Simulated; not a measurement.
# Ga10Mn4, PBE: a self-consistent calculation at fixed positions

Program: an electronic-structure code (development build), plane waves with its own PAW datasets. The cell is a crystal's, with a point defect. It was generated, and needn't be a real material.

## Input

Lengths are in Å, energies in eV and positions fractional. Keys for the starting density, mixing and convergence are left out.

```yaml
crystal:
  lattice:
    - [8.828812, 0.068207, -0.080033]
    - [0.068207, 8.582186, -0.093794]
    - [-0.024477, -0.028686, 2.683427]
  atoms:
    - { symbol: Ga, position: [0.510445, 0.019285, 0.088513] }
    - { symbol: Ga, position: [0.973352, 0.495359, 0.959968] }
    - { symbol: Ga, position: [0.197002, 0.063117, 0.883731] }
    - { symbol: Ga, position: [0.95163, 0.21207, 0.988995] }
    - { symbol: Ga, position: [0.804504, 0.923348, 0.094511] }
    - { symbol: Ga, position: [0.082605, 0.806209, 0.01548] }
    - { symbol: Ga, position: [0.725769, 0.378354, 0.15408] }
    - { symbol: Mn, position: [0.4375, 0.294673, 0.992039] }
    - { symbol: Ga, position: [0.292887, 0.596153, 0.036364] }
    - { symbol: Ga, position: [0.581024, 0.676971, 0.955746] }
    - { symbol: Mn, position: [0.722225, 0.166958, 0.553789] }
    - { symbol: Ga, position: [0.818591, 0.70017, 0.518397] }
    - { symbol: Mn, position: [0.326691, 0.813504, 0.500287] }
    - { symbol: Mn, position: [0.197757, 0.326851, 0.451031] }
kpoints:
  mp_grid: { grid: [2, 2, 7], shift: [0.5, 0.5, 0.5] }
magnetization:
  spin_polarized: false
scf:
  occupations: { method: fermi_dirac }
  lower_state_search: "off"
hamiltonian:
  pseudopotentials: { kind: paw }
  xc: pbe
basis:
  ecutwfc: 420
```

## Result

- Free energy: -53420.6656 eV per cell, -3815.7618 eV per atom (its zero depends on the PAW datasets)
- Energy extrapolated to zero smearing: -53420.4359 eV per cell
- Valence electrons: 190
- k-points at the start of the run: 14
- Spin: not polarised

Electrons near each atom are the smooth valence density's integral over a sphere (radii in Å: Ga 1.40, Mn 1.40). The spheres may overlap, only waves up to 11 Å⁻¹ are summed, and the values aren't ionic charges.

| Atom | Electrons |
|---|---|
| Ga 1 | 12.21 |
| Ga 2 | 12.35 |
| Ga 3 | 12.25 |
| Ga 4 | 12.47 |
| Ga 5 | 12.48 |
| Ga 6 | 12.35 |
| Ga 7 | 12.63 |
| Mn 8 | 14.38 |
| Ga 9 | 12.42 |
| Ga 10 | 12.14 |
| Mn 11 | 15.15 |
| Ga 12 | 12.58 |
| Mn 13 | 14.84 |
| Mn 14 | 14.60 |

Long-wave Fourier components of the smooth valence density, as its integral over the cell times exp(-iG·r), in electrons:

| h k l | d, Å | Re | Im |
|---|---|---|---|
| 1 0 0 | 8.827 | 2.00 | 0.31 |
| 0 1 0 | 8.580 | 3.17 | -5.71 |
| 1 1 0 | 6.200 | -0.08 | 1.26 |
| 1 -1 0 | 6.106 | -10.5 | 2.27 |
| 2 0 0 | 4.413 | -22.6 | 7.72 |
| 0 2 0 | 4.290 | -26.4 | 2.18 |
| 2 1 0 | 3.949 | -9.69 | -5.68 |
| 2 -1 0 | 3.900 | 4.66 | -2.92 |
| 1 2 0 | 3.882 | 11.4 | 5.88 |
| 1 -2 0 | 3.835 | -7.38 | -5.21 |
| 2 2 0 | 3.100 | 0.01 | -6.96 |
| 2 -2 0 | 3.053 | 9.38 | -0.59 |
| 3 0 0 | 2.942 | -6.19 | -2.37 |
| 0 3 0 | 2.860 | 12.1 | -1.63 |

This state isn't known to be the ground state.
